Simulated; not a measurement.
# Ba3Yb4O9, a composed functional: a self-consistent calculation at fixed positions

Program: an electronic-structure code (development build), plane waves with its own PAW datasets. The cell is a slab in vacuum. It was generated, and needn't be a real material.

## Input

Lengths are in Å, energies in eV and positions fractional. Keys for the starting density, mixing and convergence are left out.

```yaml
crystal:
  lattice:
    - [12.287681, 0.0, 0.0]
    - [-1.351455, -6.089755, 0.0]
    - [0.0, 0.0, 14.371996]
  atoms:
    - { symbol: Ba, position: [0.249411, 0.728987, 0.202156] }
    - { symbol: Ba, position: [0.687705, 0.958978, 0.1646] }
    - { symbol: Ba, position: [0.465956, 0.340915, 0.186776] }
    - { symbol: Yb, position: [0.685878, 0.433638, 0.006051] }
    - { symbol: Yb, position: [0.434282, 0.801389, 0.057033] }
    - { symbol: Yb, position: [0.93279, 0.563627, 0.132125] }
    - { symbol: Yb, position: [0.174817, 0.180046, 0.103776] }
    - { symbol: O, position: [0.460619, 0.911649, 0.207074] }
    - { symbol: O, position: [0.325955, 0.462688, 0.091265] }
    - { symbol: O, position: [0.282786, 0.971029, 0.044852] }
    - { symbol: O, position: [0.553405, 0.121583, 0.004264] }
    - { symbol: O, position: [0.582809, 0.675388, 0.023783] }
    - { symbol: O, position: [0.732926, 0.424772, 0.148586] }
    - { symbol: O, position: [0.010001, 0.9376, 0.108314] }
    - { symbol: O, position: [0.075859, 0.419179, 0.165089] }
    - { symbol: O, position: [0.173645, 0.094602, 0.247539] }
kpoints:
  mp_grid: { grid: [2, 3, 1], shift: [0.5, 0.5, 0.0] }
magnetization:
  spin_polarized: false
scf:
  occupations: { method: fermi_dirac, width: 0.0105 }
  lower_state_search: "off"
hamiltonian:
  pseudopotentials: { kind: paw }
  xc: { exchange: { rpw86: 0.44, b88: 0.56 }, correlation: lyp }
basis:
  ecutwfc: 420
```

## Result

- Free energy: -78437.9556 eV per cell, -4902.3722 eV per atom (its zero depends on the PAW datasets)
- Energy extrapolated to zero smearing: -78437.9437 eV per cell
- Valence electrons: 180
- k-points at the start of the run: 3
- Spin: not polarised

Electrons near each atom are the smooth valence density's integral over a sphere (radii in Å: Ba 1.40, Yb 1.40, O 0.95). The spheres may overlap, only waves up to 11 Å⁻¹ are summed, and the values aren't ionic charges.

| Atom | Electrons |
|---|---|
| Ba 1 | 7.44 |
| Ba 2 | 7.31 |
| Ba 3 | 7.37 |
| Yb 4 | 22.20 |
| Yb 5 | 22.12 |
| Yb 6 | 21.99 |
| Yb 7 | 22.14 |
| O 8 | 5.59 |
| O 9 | 5.66 |
| O 10 | 5.55 |
| O 11 | 5.52 |
| O 12 | 5.61 |
| O 13 | 5.59 |
| O 14 | 5.48 |
| O 15 | 5.57 |
| O 16 | 5.46 |

Long-wave Fourier components of the smooth valence density, as its integral over the cell times exp(-iG·r), in electrons:

| h k l | d, Å | Re | Im |
|---|---|---|---|
| 0 0 1 | 14.372 | 127 | -97.7 |
| 1 0 0 | 11.996 | -18.2 | -12.4 |
| 1 0 1 | 9.209 | -39.7 | -6.32 |
| 1 0 -1 | 9.209 | -0.64 | 5.24 |
| 0 0 2 | 7.186 | 31.1 | -107 |
| 1 0 2 | 6.165 | -45.1 | 5.39 |
| 1 0 -2 | 6.165 | -9.76 | 24.6 |
| 0 1 0 | 6.090 | -14.1 | 0.91 |
| 2 0 0 | 5.998 | -0.09 | -13.7 |
| 1 -1 0 | 5.978 | -10.1 | -21.8 |
| 0 1 1 | 5.607 | -14.1 | 4.94 |
| 0 1 -1 | 5.607 | -15.4 | -1.34 |
| 2 0 1 | 5.535 | -0.76 | -13.5 |
| 2 0 -1 | 5.535 | 0.78 | -7.31 |

This state isn't known to be the ground state.
